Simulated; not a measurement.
# K2Se4Nb2, PBE with spin-orbit coupling: a self-consistent calculation at fixed positions

Program: an electronic-structure code (development build), plane waves with its own PAW datasets. The cell is strained, with displaced atoms. It was generated, and needn't be a real material.

## Input

Lengths are in Å, energies in eV and positions fractional. Keys for the starting density, mixing and convergence are left out.

```yaml
crystal:
  lattice:
    - [3.487793, 0.007682, 0.016168]
    - [-1.737244, 3.03021, -0.012946]
    - [0.079165, -0.027492, 17.103551]
  atoms:
    - { symbol: K, position: [0.936381, 0.911172, 0.997437] }
    - { symbol: K, position: [0.988768, 0.00045, 0.491319] }
    - { symbol: Se, position: [0.330144, 0.629871, 0.158633] }
    - { symbol: Se, position: [0.661616, 0.248782, 0.645029] }
    - { symbol: Se, position: [0.267201, 0.678948, 0.353152] }
    - { symbol: Se, position: [0.699712, 0.372094, 0.827067] }
    - { symbol: Nb, position: [0.039225, 0.942515, 0.241186], spin: 1, spin_axis: [0.00463, -0.00161, 0.99999] }
    - { symbol: Nb, position: [0.013858, 0.978225, 0.728559], spin: 1, spin_axis: [0.00463, -0.00161, 0.99999] }
kpoints:
  mp_grid: { grid: [6, 6, 1], shift: [0.5, 0.0, 0.0] }
magnetization:
  noncollinear: true
  spin_orbit: true
scf:
  occupations: { method: gaussian, width: 0.2432 }
hamiltonian:
  pseudopotentials: { kind: paw_fr }
  xc: pbe
basis:
  ecutwfc: 420
```

## Result

- Free energy: -34064.5206 eV per cell, -4258.0651 eV per atom (its zero depends on the PAW datasets)
- Energy extrapolated to zero smearing: -34064.5078 eV per cell
- Valence electrons: 108
- k-points at the start of the run: 36
- Spin: spinor wavefunctions, with every site's spin moment under 0.01 μB

Electrons near each atom are the smooth valence density's integral over a sphere (radii in Å: K 1.40, Se 1.40, Nb 1.40). The spheres may overlap, only waves up to 11 Å⁻¹ are summed, and the values aren't ionic charges.

| Atom | Electrons |
|---|---|
| K 1 | 7.86 |
| K 2 | 7.92 |
| Se 3 | 15.44 |
| Se 4 | 15.44 |
| Se 5 | 15.15 |
| Se 6 | 15.17 |
| Nb 7 | 11.56 |
| Nb 8 | 11.60 |

Long-wave Fourier components of the smooth valence density, as its integral over the cell times exp(-iG·r), in electrons:

| h k l | d, Å | Re | Im |
|---|---|---|---|
| 0 0 1 | 17.103 | -4.29 | 0.18 |
| 0 0 2 | 8.552 | -29.8 | -4.72 |
| 0 0 3 | 5.701 | 0.56 | -3.53 |
| 0 0 4 | 4.276 | -6.74 | 5.53 |
| 0 0 5 | 3.421 | 11.4 | 0.14 |
| 0 1 0 | 3.034 | 2.87 | 5.05 |
| 1 0 0 | 3.030 | 7.60 | -0.68 |
| 1 -1 0 | 3.018 | -4.89 | -5.04 |
| 0 1 -1 | 2.989 | -37.6 | 0.60 |
| 1 0 1 | 2.986 | -35.3 | -0.18 |
| 0 1 1 | 2.986 | 25.3 | 7.65 |
| 1 0 -1 | 2.980 | 33.0 | 4.28 |
| 1 -1 1 | 2.977 | 30.3 | -0.78 |
| 1 -1 -1 | 2.967 | -17.3 | 0.81 |

This state isn't known to be the ground state.
